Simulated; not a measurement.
# TeU2N2, r2SCAN: a self-consistent calculation at fixed positions

Program: an electronic-structure code (development build), plane waves with its own PAW datasets. The cell matches entry 1522360 of the Crystallography Open Database, at 1.023 times its volume per atom.

## Input

Lengths are in Å, energies in eV and positions fractional. Keys for the starting density, mixing and convergence are left out.

```yaml
crystal:
  lattice:
    - [-1.99873926, 1.99873926, 6.33832615]
    - [1.99873926, -1.99873926, 6.33832615]
    - [1.99873926, 1.99873926, -6.33832615]
  atoms:
    - { symbol: Te, position: [0.0, 0.0, 0.0] }
    - { symbol: U, position: [0.3399, 0.3399, 0.0], spin: 2.0 }
    - { symbol: U, position: [0.6601, 0.6601, 0.0], spin: -2.0 }
    - { symbol: "N", position: [0.75, 0.25, 0.5] }
    - { symbol: "N", position: [0.25, 0.75, 0.5] }
kpoints:
  mp_grid: { grid: [5, 5, 6], shift: [0.0, 0.0, 0.5] }
magnetization:
  spin_polarized: true
scf:
  occupations: { method: fermi_dirac }
hamiltonian:
  pseudopotentials: { kind: paw }
  xc: r2scan
basis:
  ecutwfc: 500
```

## Result

- Free energy: -35970.9952 eV per cell, -7194.1990 eV per atom (its zero depends on the PAW datasets)
- Energy extrapolated to zero smearing: -35970.9429 eV per cell
- Valence electrons: 54
- k-points at the start of the run: 45
- Spin: collinear
- Total spin moment of the cell: about -4.0 μB

Electrons near each atom are the smooth valence density's integral over a sphere (radii in Å: Te 1.40, U 1.40, N 1.02). The spheres may overlap, only waves up to 11 Å⁻¹ are summed, and the values aren't ionic charges. The spin moments are the program's own, from other spheres that don't overlap.

| Atom | Electrons | Spin moment, μB |
|---|---|---|
| Te 1 | 14.20 | 0.07 |
| U 2 | 10.99 | -1.67 |
| U 3 | 10.99 | -1.67 |
| N 4 | 5.02 | 0.15 |
| N 5 | 5.02 | 0.15 |

Long-wave Fourier components of the smooth valence density, as the integral over the cell of the density times exp(-iG·r), in electrons:

| h k l | d, Å | Re | Im |
|---|---|---|---|
| 1 1 -1 | 6.338 | -4.81 | 0.00 |
| 0 1 0 | 3.812 | 3.26 | 0.00 |
| 0 1 -1 | 3.812 | 3.26 | 0.00 |
| 1 0 0 | 3.812 | 3.26 | 0.00 |
| 1 0 -1 | 3.812 | 3.26 | 0.00 |
| 2 2 -2 | 3.169 | 9.61 | 0.00 |
| 1 2 -2 | 2.904 | 19.5 | 0.00 |
| 1 2 -1 | 2.904 | 19.5 | 0.00 |
| 2 1 -2 | 2.904 | 19.5 | 0.00 |
| 2 1 -1 | 2.904 | 19.5 | 0.00 |
| 0 0 1 | 2.827 | 12.1 | 0.00 |
| 1 -1 0 | 2.827 | 12.1 | 0.00 |
| 0 2 -1 | 2.582 | 10.6 | 0.00 |
| 1 1 0 | 2.582 | 10.7 | 0.00 |

This state isn't known to be the ground state. An open f shell has many self-consistent states, and a run often ends in a higher one.
